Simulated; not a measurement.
# V2F4, PBE: a self-consistent calculation at fixed positions

Program: an electronic-structure code (development build), plane waves with its own PAW datasets. The cell is a known structure type with other elements put in, at an estimated volume. It was generated, and needn't be a real material.

## Input

Lengths are in Å, energies in eV and positions fractional. Keys for the starting density, mixing and convergence are left out.

```yaml
crystal:
  lattice:
    - [4.98673591, 0.0, 0.0]
    - [0.0, 4.98673591, 0.0]
    - [0.0, 0.0, 3.27803921]
  atoms:
    - { symbol: V, position: [0.0, 0.0, 0.0], spin: 3.0 }
    - { symbol: V, position: [0.5, 0.5, 0.5], spin: 3.0 }
    - { symbol: F, position: [0.304, 0.304, 0.0] }
    - { symbol: F, position: [0.696, 0.696, 0.0] }
    - { symbol: F, position: [0.804, 0.196, 0.5] }
    - { symbol: F, position: [0.196, 0.804, 0.5] }
kpoints:
  mp_grid: { grid: [4, 4, 6], shift: [0.5, 0.5, 0.5] }
magnetization:
  spin_polarized: true
scf:
  occupations: { method: fermi_dirac }
hamiltonian:
  pseudopotentials: { kind: paw }
  xc: pbe
basis:
  ecutwfc: 420
```

## Result

- Free energy: -9061.7813 eV per cell, -1510.2969 eV per atom (its zero depends on the PAW datasets)
- Energy extrapolated to zero smearing: -9061.7796 eV per cell
- Valence electrons: 54
- k-points at the start of the run: 9
- Spin: collinear
- Total spin moment of the cell: about 6.0 μB

Electrons near each atom are the smooth valence density's integral over a sphere (radii in Å: V 1.40, F 0.96). The spheres may overlap, only waves up to 11 Å⁻¹ are summed, and the values aren't ionic charges. The spin moments are the program's own, from other spheres that don't overlap.

| Atom | Electrons | Spin moment, μB |
|---|---|---|
| V 1 | 12.01 | 2.31 |
| V 2 | 12.01 | 2.31 |
| F 3 | 6.72 | 0.02 |
| F 4 | 6.72 | 0.02 |
| F 5 | 6.72 | 0.02 |
| F 6 | 6.72 | 0.02 |

Long-wave Fourier components of the smooth valence density, as its integral over the cell times exp(-iG·r), in electrons:

| h k l | d, Å | Re | Im |
|---|---|---|---|
| 1 1 0 | 3.526 | 20.9 | 0.00 |
| 1 -1 0 | 3.526 | 20.9 | 0.00 |
| 0 1 1 | 2.739 | 8.80 | 0.00 |
| 0 1 -1 | 2.739 | 8.80 | 0.00 |
| 1 0 1 | 2.739 | 8.80 | 0.00 |
| 1 0 -1 | 2.739 | 8.80 | 0.00 |
| 0 2 0 | 2.493 | -0.52 | 0.00 |
| 2 0 0 | 2.493 | -0.52 | 0.00 |
| 1 1 1 | 2.401 | -16.8 | 0.00 |
| 1 1 -1 | 2.401 | -16.8 | 0.00 |
| 1 -1 1 | 2.401 | 16.8 | 0.00 |
| 1 -1 -1 | 2.401 | 16.8 | 0.00 |
| 1 2 0 | 2.230 | 10.5 | 0.00 |
| 1 -2 0 | 2.230 | -10.5 | 0.00 |

This state isn't known to be the ground state.
